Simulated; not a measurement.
# Au4Se8Na4, PBE: a self-consistent calculation at fixed positions

Program: an electronic-structure code (development build), plane waves with its own PAW datasets. The cell is a slab in vacuum. It was generated, and needn't be a real material.

## Input

Lengths are in Å, energies in eV and positions fractional. Keys for the starting density, mixing and convergence are left out.

```yaml
crystal:
  lattice:
    - [6.770906, 0.0, 0.0]
    - [0.0327, -8.405606, 0.0]
    - [0.0, 0.0, 15.704017]
  atoms:
    - { symbol: Au, position: [0.895884, 0.61503, 0.156287] }
    - { symbol: Au, position: [0.268144, 0.14439, 0.389197] }
    - { symbol: Au, position: [0.730846, 0.394044, 0.375844] }
    - { symbol: Au, position: [0.449595, 0.906017, 0.130151] }
    - { symbol: Se, position: [0.101806, 0.839862, 0.226532] }
    - { symbol: Se, position: [0.055788, 0.333498, 0.305578] }
    - { symbol: Se, position: [0.564722, 0.12535, 0.308257] }
    - { symbol: Se, position: [0.626497, 0.660677, 0.232899] }
    - { symbol: Na, position: [0.399965, 0.38262, 0.180677] }
    - { symbol: Na, position: [0.749682, 0.870365, 0.367803] }
    - { symbol: Na, position: [0.311757, 0.623122, 0.382132] }
    - { symbol: Na, position: [0.891148, 0.160034, 0.15124] }
    - { symbol: Se, position: [0.189195, 0.58441, 0.046132] }
    - { symbol: Se, position: [0.268083, 0.061351, 0.057282] }
    - { symbol: Se, position: [0.737039, 0.446358, 0.064291] }
    - { symbol: Se, position: [0.713423, 0.903705, 0.037258] }
kpoints:
  mp_grid: { grid: [3, 2, 1], shift: [0.0, 0.0, 0.0] }
magnetization:
  spin_polarized: false
scf:
  occupations: { method: fermi_dirac }
  lower_state_search: "off"
hamiltonian:
  pseudopotentials: { kind: paw }
  xc: pbe
basis:
  ecutwfc: 420
```

## Result

- Free energy: -102293.8273 eV per cell, -6393.3642 eV per atom (its zero depends on the PAW datasets)
- Energy extrapolated to zero smearing: -102293.5737 eV per cell
- Valence electrons: 240
- k-points at the start of the run: 4
- Spin: not polarised

Electrons near each atom are the smooth valence density's integral over a sphere (radii in Å: Au 1.40, Se 1.40, Na 1.40). The spheres may overlap, only waves up to 11 Å⁻¹ are summed, and the values aren't ionic charges.

| Atom | Electrons |
|---|---|
| Au 1 | 18.15 |
| Au 2 | 17.81 |
| Au 3 | 17.71 |
| Au 4 | 18.11 |
| Se 5 | 14.83 |
| Se 6 | 14.98 |
| Se 7 | 15.00 |
| Se 8 | 15.21 |
| Na 9 | 8.24 |
| Na 10 | 8.26 |
| Na 11 | 8.12 |
| Na 12 | 8.22 |
| Se 13 | 14.67 |
| Se 14 | 15.22 |
| Se 15 | 14.97 |
| Se 16 | 14.91 |

Long-wave Fourier components of the smooth valence density, as the integral over the cell of the density times exp(-iG·r), in electrons:

| h k l | d, Å | Re | Im |
|---|---|---|---|
| 0 0 1 | 15.704 | 44.8 | -162 |
| 0 1 0 | 8.406 | -1.30 | 2.91 |
| 0 0 2 | 7.852 | -17.1 | -19.8 |
| 0 1 1 | 7.411 | 4.37 | 37.3 |
| 0 1 -1 | 7.411 | 2.35 | 30.2 |
| 1 0 0 | 6.771 | -8.96 | 9.29 |
| 1 0 1 | 6.218 | 11.5 | 8.72 |
| 1 0 -1 | 6.218 | -6.30 | -0.41 |
| 0 1 2 | 5.738 | 47.5 | -3.19 |
| 0 1 -2 | 5.738 | -35.9 | -1.27 |
| 1 1 0 | 5.283 | -32.9 | -23.9 |
| 1 -1 0 | 5.263 | -14.2 | -24.6 |
| 0 0 3 | 5.235 | 32.4 | -55.3 |
| 1 0 2 | 5.128 | -1.12 | -12.6 |

This state isn't known to be the ground state.
